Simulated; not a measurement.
# S4NbMo2, CAM-B3LYP: a self-consistent calculation at fixed positions

Program: an electronic-structure code (development build), plane waves with its own PAW datasets. The cell is a known structure type with other elements put in, then strained and with its atoms displaced. It was generated, and needn't be a real material.

## Input

Lengths are in Å, energies in eV and positions fractional. Keys for the starting density, mixing and convergence are left out.

```yaml
crystal:
  lattice:
    - [-0.002727, 3.293658, -0.01859]
    - [6.009997, -0.005013, -0.03699]
    - [-2.67086, 1.682563, -5.791349]
  atoms:
    - { symbol: S, position: [0.379753, 0.967082, 0.260167] }
    - { symbol: S, position: [0.618145, 0.033826, 0.736757] }
    - { symbol: Nb, position: [0.003289, 0.001016, 0.003928] }
    - { symbol: S, position: [0.898143, 0.460733, 0.212296] }
    - { symbol: S, position: [0.089838, 0.543216, 0.785657] }
    - { symbol: Mo, position: [0.273632, 0.691022, 0.483431] }
    - { symbol: Mo, position: [0.745935, 0.31143, 0.508047] }
kpoints:
  mp_grid: { grid: [4, 2, 2], shift: [0, 0, 0] }
magnetization:
  spin_polarized: false
scf:
  occupations: { method: fermi_dirac }
hamiltonian:
  pseudopotentials: { kind: paw }
  xc: cam_b3lyp
basis:
  ecutwfc: 420
```

## Result

The hybrid ran on the mesh above. Its free energy and density were then corrected to a 6×4×3 mesh, by adding the change that a BLYP run showed between the two meshes.

- Free energy: -18140.8821 eV per cell, -2591.5546 eV per atom (its zero depends on the PAW datasets)
- Valence electrons: 65
- k-points at the start of the run: 12
- Spin: not polarised

Electrons near each atom are the smooth valence density's integral over a sphere (radii in Å: S 1.32, Nb 1.40, Mo 1.40). The spheres may overlap, only waves up to 11 Å⁻¹ are summed, and the values aren't ionic charges.

| Atom | Electrons |
|---|---|
| S 1 | 5.71 |
| S 2 | 5.66 |
| Nb 3 | 11.63 |
| S 4 | 5.69 |
| S 5 | 5.65 |
| Mo 6 | 12.80 |
| Mo 7 | 12.80 |

Long-wave Fourier components of the smooth valence density, as its integral over the cell times exp(-iG·r), in electrons:

| h k l | d, Å | Re | Im |
|---|---|---|---|
| 0 0 1 | 5.798 | -11.1 | -0.88 |
| 0 1 0 | 5.472 | 1.97 | 0.08 |
| 0 1 -1 | 5.194 | 14.6 | -0.02 |
| 0 1 1 | 3.348 | 13.1 | -0.08 |
| 1 0 1 | 3.178 | 7.99 | -0.22 |
| 1 0 0 | 3.159 | 6.21 | 0.09 |
| 0 1 -2 | 3.159 | 3.60 | 0.53 |
| 0 2 -1 | 2.999 | 14.5 | -0.33 |
| 0 0 2 | 2.899 | 11.6 | 0.31 |
| 1 -1 1 | 2.890 | 15.3 | -0.81 |
| 1 1 0 | 2.884 | 14.6 | -1.26 |
| 0 2 0 | 2.736 | 4.05 | -0.04 |
| 1 1 1 | 2.625 | -13.2 | 0.06 |
| 1 -1 0 | 2.608 | -13.0 | 0.34 |

This state isn't known to be the ground state.
